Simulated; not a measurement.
# B2Rb6P3, PBE: a self-consistent calculation at fixed positions

Program: an electronic-structure code (development build), plane waves with its own PAW datasets. The cell is a crystal's, with a point defect. It was generated, and needn't be a real material.

## Input

Lengths are in Å, energies in eV and positions fractional. Keys for the starting density, mixing and convergence are left out.

```yaml
crystal:
  lattice:
    - [4.764241, 4.625694, -0.011012]
    - [4.75735, -4.618575, -0.001049]
    - [3.310076, 0.011987, -8.835051]
  atoms:
    - { symbol: B, position: [0.215777, 0.795831, 0.756277] }
    - { symbol: B, position: [0.781253, 0.210337, 0.255489] }
    - { symbol: Rb, position: [0.162652, 0.827428, 0.256467] }
    - { symbol: Rb, position: [0.842966, 0.128304, 0.756972] }
    - { symbol: P, position: [0.083306, 0.668686, 0.647238] }
    - { symbol: P, position: [0.333334, 0.868218, 0.862143] }
    - { symbol: P, position: [0.896535, 0.337548, 0.348746] }
    - { symbol: Rb, position: [0.335903, 0.241664, 0.488088] }
    - { symbol: Rb, position: [0.745827, 0.656109, 0.024363] }
    - { symbol: Rb, position: [0.664188, 0.757767, 0.505398] }
    - { symbol: Rb, position: [0.242577, 0.360192, 0.97512] }
kpoints:
  mp_grid: { grid: [3, 3, 2], shift: [0.0, 0.0, 0.0] }
magnetization:
  spin_polarized: true
scf:
  occupations: { method: fermi_dirac }
hamiltonian:
  pseudopotentials: { kind: paw }
  xc: pbe
total_charge: -1
basis:
  ecutwfc: 420
```

## Result

- Free energy: -22177.6041 eV per cell, -2016.1458 eV per atom (its zero depends on the PAW datasets)
- Energy extrapolated to zero smearing: -22177.5012 eV per cell
- Valence electrons: 76
- k-points at the start of the run: 10
- Spin: collinear
- Total spin moment of the cell: about 1.2 μB

Electrons near each atom are the smooth valence density's integral over a sphere (radii in Å: B 1.15, Rb 1.40, P 1.39). The spheres may overlap, only waves up to 11 Å⁻¹ are summed, and the values aren't ionic charges. The spin moments are the program's own, from other spheres that don't overlap.

| Atom | Electrons | Spin moment, μB |
|---|---|---|
| B 1 | 3.33 | 0.02 |
| B 2 | 2.78 | 0.04 |
| Rb 3 | 7.48 | 0.04 |
| Rb 4 | 7.47 | 0.02 |
| P 5 | 4.58 | 0.00 |
| P 6 | 4.98 | 0.00 |
| P 7 | 4.80 | 0.01 |
| Rb 8 | 7.48 | 0.03 |
| Rb 9 | 7.48 | 0.03 |
| Rb 10 | 7.48 | 0.02 |
| Rb 11 | 7.49 | 0.03 |

Long-wave Fourier components of the smooth valence density, as its integral over the cell times exp(-iG·r), in electrons:

| h k l | d, Å | Re | Im |
|---|---|---|---|
| 0 0 1 | 8.831 | -2.59 | 3.05 |
| 1 0 0 | 6.418 | 6.38 | -3.22 |
| 0 1 0 | 6.414 | 0.41 | 4.69 |
| 1 0 1 | 5.965 | 3.04 | -2.93 |
| 0 1 1 | 5.951 | -5.37 | 5.51 |
| 1 1 1 | 4.699 | -2.57 | -1.54 |
| 0 1 -1 | 4.661 | -3.91 | -1.62 |
| 1 0 -1 | 4.657 | 1.24 | -1.14 |
| 1 -1 0 | 4.622 | 2.02 | 0.25 |
| 1 1 0 | 4.456 | -2.62 | -1.43 |
| 0 0 2 | 4.415 | 4.45 | 4.95 |
| 1 0 2 | 4.168 | -9.87 | -1.05 |
| 0 1 2 | 4.159 | -6.32 | 1.77 |
| 1 -1 1 | 4.099 | -6.36 | 0.53 |

This state isn't known to be the ground state.
